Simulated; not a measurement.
# Ag2Si2Dy2, a composed functional: a self-consistent calculation at fixed positions

Program: an electronic-structure code (development build), plane waves with its own PAW datasets. The cell is a known structure type with other elements put in, at an estimated volume. It was generated, and needn't be a real material.

## Input

Lengths are in Å, energies in eV and positions fractional. Keys for the starting density, mixing and convergence are left out.

```yaml
crystal:
  lattice:
    - [4.45736, 0.0, 0.0]
    - [-2.22868, 3.86019, 0.0]
    - [0.0, 0.0, 6.990146]
  atoms:
    - { symbol: Ag, position: [0.6667, 0.3333, 0.30797] }
    - { symbol: Ag, position: [0.3334, 0.6667, 0.80797] }
    - { symbol: Si, position: [0.6667, 0.3333, 0.72] }
    - { symbol: Si, position: [0.3334, 0.6667, 0.22] }
    - { symbol: Dy, position: [0.0, 0.0, 0.0] }
    - { symbol: Dy, position: [0.0, 0.0, 0.5] }
kpoints:
  mp_grid: { grid: [5, 5, 3], shift: [0.0, 0.0, 0.0] }
magnetization:
  spin_polarized: false
scf:
  occupations: { method: gaussian, width: 0.1112 }
  lower_state_search: standard
hamiltonian:
  pseudopotentials: { kind: paw }
  xc: { exchange: r2scan, correlation: pbesol }
basis:
  ecutwfc: 500
```

## Result

- Free energy: -37759.9256 eV per cell, -6293.3209 eV per atom (its zero depends on the PAW datasets)
- Energy extrapolated to zero smearing: -37759.8219 eV per cell
- Valence electrons: 86
- k-points at the start of the run: 24
- Spin: not polarised

Electrons near each atom are the smooth valence density's integral over a sphere (radii in Å: Ag 1.40, Si 1.40, Dy 1.40). The spheres may overlap, only waves up to 11 Å⁻¹ are summed, and the values aren't ionic charges.

| Atom | Electrons |
|---|---|
| Ag 1 | 18.30 |
| Ag 2 | 18.30 |
| Si 3 | 3.38 |
| Si 4 | 3.38 |
| Dy 5 | 17.84 |
| Dy 6 | 17.84 |

Long-wave Fourier components of the smooth valence density, as the integral over the cell of the density times exp(-iG·r), in electrons:

| h k l | d, Å | Re | Im |
|---|---|---|---|
| 0 1 0 | 3.860 | 12.7 | 0.00 |
| 1 0 0 | 3.860 | 12.7 | 0.01 |
| 1 -1 0 | 3.860 | 12.7 | 0.01 |
| 0 0 2 | 3.495 | 3.99 | 17.4 |
| 0 1 1 | 3.379 | -19.6 | 8.99 |
| 0 1 -1 | 3.379 | 19.6 | 8.99 |
| 1 0 1 | 3.379 | 19.6 | -8.99 |
| 1 0 -1 | 3.379 | -19.6 | -8.98 |
| 1 -1 1 | 3.379 | -19.6 | 8.99 |
| 1 -1 -1 | 3.379 | 19.6 | 8.98 |
| 0 1 2 | 2.591 | 31.4 | -7.18 |
| 0 1 -2 | 2.591 | 31.4 | 7.18 |
| 1 0 2 | 2.591 | 31.4 | -7.19 |
| 1 0 -2 | 2.591 | 31.4 | 7.19 |

This state isn't known to be the ground state. Spin polarisation was switched off, and a magnetic state may lie much lower.
